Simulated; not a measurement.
# Ga2CaAl2, PBE0: a self-consistent calculation at fixed positions

Program: an electronic-structure code (development build), plane waves with its own PAW datasets. The cell is strained, with displaced atoms. It was generated, and needn't be a real material.

## Input

Lengths are in Å, energies in eV and positions fractional. Keys for the starting density, mixing and convergence are left out.

```yaml
crystal:
  lattice:
    - [-0.029753, 4.366886, -0.06532]
    - [4.299559, -0.029753, -0.052801]
    - [2.202879, 2.25266, -5.585441]
  atoms:
    - { symbol: Ga, position: [0.404103, 0.397617, 0.217853] }
    - { symbol: Ga, position: [0.593581, 0.585252, 0.778949] }
    - { symbol: Ca, position: [0.067547, 0.07, 0.961314] }
    - { symbol: Al, position: [0.695457, 0.234973, 0.505379] }
    - { symbol: Al, position: [0.273119, 0.758075, 0.511618] }
kpoints:
  mp_grid: { grid: [3, 3, 2], shift: [0, 0, 0] }
magnetization:
  spin_polarized: false
scf:
  occupations: { method: fermi_dirac }
hamiltonian:
  pseudopotentials: { kind: paw }
  xc: pbe0
basis:
  ecutwfc: 420
```

## Result

The hybrid ran on the mesh above. Its free energy and density were then corrected to a 5×5×3 mesh, by adding the change that a PBE run showed between the two meshes.

- Free energy: -10461.9304 eV per cell, -2092.3861 eV per atom (its zero depends on the PAW datasets)
- Valence electrons: 42
- k-points at the start of the run: 10
- Spin: not polarised

Electrons near each atom are the smooth valence density's integral over a sphere (radii in Å: Ga 1.40, Ca 1.40, Al 1.40). The spheres may overlap, only waves up to 11 Å⁻¹ are summed, and the values aren't ionic charges.

| Atom | Electrons |
|---|---|
| Ga 1 | 12.14 |
| Ga 2 | 12.28 |
| Ca 3 | 8.43 |
| Al 4 | 2.09 |
| Al 5 | 2.06 |

Long-wave Fourier components of the smooth valence density, as its integral over the cell times exp(-iG·r), in electrons:

| h k l | d, Å | Re | Im |
|---|---|---|---|
| 0 0 1 | 5.523 | 8.44 | 2.19 |
| 1 0 1 | 4.103 | -7.44 | -1.50 |
| 0 1 1 | 4.040 | -8.21 | -2.30 |
| 1 0 0 | 4.018 | -11.6 | -3.05 |
| 0 1 0 | 3.972 | -11.0 | -3.87 |
| 1 -1 0 | 3.085 | 23.0 | -0.88 |
| 1 1 1 | 3.041 | 21.5 | -2.07 |
| 1 0 2 | 2.858 | 15.0 | 0.58 |
| 0 1 2 | 2.831 | 15.3 | 0.95 |
| 1 0 -1 | 2.773 | 11.1 | -3.18 |
| 0 1 -1 | 2.763 | 10.7 | -2.95 |
| 0 0 2 | 2.762 | -11.0 | 2.03 |
| 1 1 2 | 2.709 | 5.14 | -1.84 |
| 1 -1 1 | 2.697 | 8.75 | 1.21 |

This state isn't known to be the ground state.
